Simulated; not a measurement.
# RbNbO3, r2SCAN0: a self-consistent calculation at fixed positions

Program: an electronic-structure code (development build), plane waves with its own PAW datasets. The cell is strained, with displaced atoms. It was generated, and needn't be a real material.

## Input

Lengths are in Å, energies in eV and positions fractional. Keys for the starting density, mixing and convergence are left out.

```yaml
crystal:
  lattice:
    - [3.938637, 0.037554, -0.050641]
    - [0.037554, 3.979876, -0.031425]
    - [-0.054512, -0.033827, 4.315175]
  atoms:
    - { symbol: Rb, position: [0.957005, 7.8e-05, 0.99329] }
    - { symbol: Nb, position: [0.484243, 0.504425, 0.510915], spin: 1.0 }
    - { symbol: O, position: [0.496156, 0.498085, 0.954994] }
    - { symbol: O, position: [0.482488, 0.977242, 0.473887] }
    - { symbol: O, position: [0.992495, 0.501307, 0.473279] }
kpoints:
  mp_grid: { grid: [3, 3, 3], shift: [0, 0, 0] }
magnetization:
  spin_polarized: true
scf:
  occupations: { method: fermi_dirac }
hamiltonian:
  pseudopotentials: { kind: paw }
  xc: r2scan0
basis:
  ecutwfc: 500
```

## Result

The hybrid ran on the mesh above. Its free energy and density were then corrected to a 5×5×4 mesh, by adding the change that an r2SCAN run showed between the two meshes.

- Free energy: -9550.2406 eV per cell, -1910.0481 eV per atom (its zero depends on the PAW datasets)
- Valence electrons: 40
- k-points at the start of the run: 14
- Spin: collinear, with every site's spin moment under 0.01 μB

Electrons near each atom are the smooth valence density's integral over a sphere (radii in Å: Rb 1.40, Nb 1.40, O 0.95). The spheres may overlap, only waves up to 11 Å⁻¹ are summed, and the values aren't ionic charges.

| Atom | Electrons |
|---|---|
| Rb 1 | 7.57 |
| Nb 2 | 11.83 |
| O 3 | 5.75 |
| O 4 | 5.83 |
| O 5 | 5.83 |

Long-wave Fourier components of the smooth valence density, as the integral over the cell of the density times exp(-iG·r), in electrons:

| h k l | d, Å | Re | Im |
|---|---|---|---|
| 0 0 1 | 4.314 | -8.20 | 0.64 |
| 0 1 0 | 3.979 | -7.96 | 0.99 |
| 1 0 0 | 3.937 | -7.99 | 0.21 |
| 0 1 -1 | 2.947 | 6.04 | 0.63 |
| 1 0 -1 | 2.945 | 5.93 | 3.51 |
| 0 1 1 | 2.903 | 6.15 | -2.46 |
| 1 0 1 | 2.872 | 5.68 | 0.26 |
| 1 1 0 | 2.825 | 5.53 | 0.32 |
| 1 -1 0 | 2.773 | 5.21 | 1.75 |
| 1 1 -1 | 2.396 | 9.13 | -1.15 |
| 1 -1 -1 | 2.340 | 8.84 | -2.52 |
| 1 1 1 | 2.333 | 8.29 | 4.29 |
| 1 -1 1 | 2.325 | 8.58 | 2.93 |
| 0 0 2 | 2.157 | 15.7 | 3.68 |

This state isn't known to be the ground state.
